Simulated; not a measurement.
# Ge6Os5, a composed functional: a self-consistent calculation at fixed positions

Program: an electronic-structure code (development build), plane waves with its own PAW datasets. The system is an isolated atom, molecule or cluster in a periodic box.

## Input

Lengths are in Å, energies in eV and positions fractional. Keys for the starting density, mixing and convergence are left out.

```yaml
crystal:
  lattice:
    - [15.413181, 0.0, 0.0]
    - [0.0, 14.785652, 0.0]
    - [0.0, 0.0, 14.433248]
  atoms:
    - { symbol: Ge, position: [0.561746535, 0.664595465, 0.482849102] }
    - { symbol: Os, position: [0.678251063, 0.520945896, 0.517417279], spin: 2 }
    - { symbol: Ge, position: [0.595395621, 0.361969269, 0.531658512] }
    - { symbol: Os, position: [0.519785332, 0.597485491, 0.643302792], spin: 2 }
    - { symbol: Os, position: [0.393367503, 0.644530203, 0.475038831], spin: 2 }
    - { symbol: Ge, position: [0.454055388, 0.436188827, 0.656406195] }
    - { symbol: Ge, position: [0.321748937, 0.476805234, 0.489917587] }
    - { symbol: Ge, position: [0.499660151, 0.499050296, 0.500645374] }
    - { symbol: Os, position: [0.427800264, 0.335404535, 0.520317536], spin: 2 }
    - { symbol: Ge, position: [0.457584571, 0.552501989, 0.343593805] }
    - { symbol: Os, position: [0.558791015, 0.404127638, 0.369010678], spin: 2 }
kpoints:
  mp_grid: { grid: [1, 1, 1], shift: [0.0, 0.0, 0.0] }
magnetization:
  spin_polarized: true
scf:
  occupations: { method: fermi_dirac, width: 0.0261 }
hamiltonian:
  pseudopotentials: { kind: paw }
  xc: { exchange: { b88: 0.64, rpw86: 0.36 }, correlation: pbe }
basis:
  ecutwfc: 420
```

## Result

- Free energy: -83034.7524 eV per cell, -7548.6139 eV per atom (its zero depends on the PAW datasets)
- Energy extrapolated to zero smearing: -83034.7506 eV per cell
- Valence electrons: 164
- k-points at the start of the run: 1
- Spin: collinear
- Total spin moment of the cell: about 6.0 μB

Electrons near each atom are the smooth valence density's integral over a sphere (radii in Å: Ge 1.40, Os 1.40). The spheres may overlap, only waves up to 11 Å⁻¹ are summed, and the values aren't ionic charges. The spin moments are the program's own, from other spheres that don't overlap.

| Atom | Electrons | Spin moment, μB |
|---|---|---|
| Ge 1 | 12.80 | -0.02 |
| Os 2 | 14.31 | 1.95 |
| Ge 3 | 12.94 | -0.01 |
| Os 4 | 14.54 | 0.51 |
| Os 5 | 14.55 | 0.74 |
| Ge 6 | 12.87 | -0.01 |
| Ge 7 | 12.61 | -0.01 |
| Ge 8 | 13.45 | -0.02 |
| Os 9 | 14.60 | 0.56 |
| Ge 10 | 12.81 | -0.01 |
| Os 11 | 14.54 | 0.48 |

Long-wave Fourier components of the smooth valence density, as its integral over the cell times exp(-iG·r), in electrons:

| h k l | d, Å | Re | Im |
|---|---|---|---|
| 1 0 0 | 15.413 | -133 | -1.84 |
| 0 1 0 | 14.786 | -127 | -0.59 |
| 0 0 1 | 14.433 | -136 | 2.46 |
| 1 1 0 | 10.670 | 103 | 1.32 |
| 1 -1 0 | 10.670 | 101 | 0.58 |
| 1 0 1 | 10.535 | 107 | -1.42 |
| 1 0 -1 | 10.535 | 109 | 3.58 |
| 0 1 1 | 10.328 | 105 | -0.99 |
| 0 1 -1 | 10.328 | 103 | 2.30 |
| 1 1 1 | 8.580 | -80.9 | -4.57 |
| 1 1 -1 | 8.580 | -81.7 | 3.26 |
| 1 -1 1 | 8.580 | -78.1 | 7.70 |
| 1 -1 -1 | 8.580 | -81.7 | -6.63 |
| 2 0 0 | 7.707 | 69.4 | 3.53 |

This state isn't known to be the ground state.
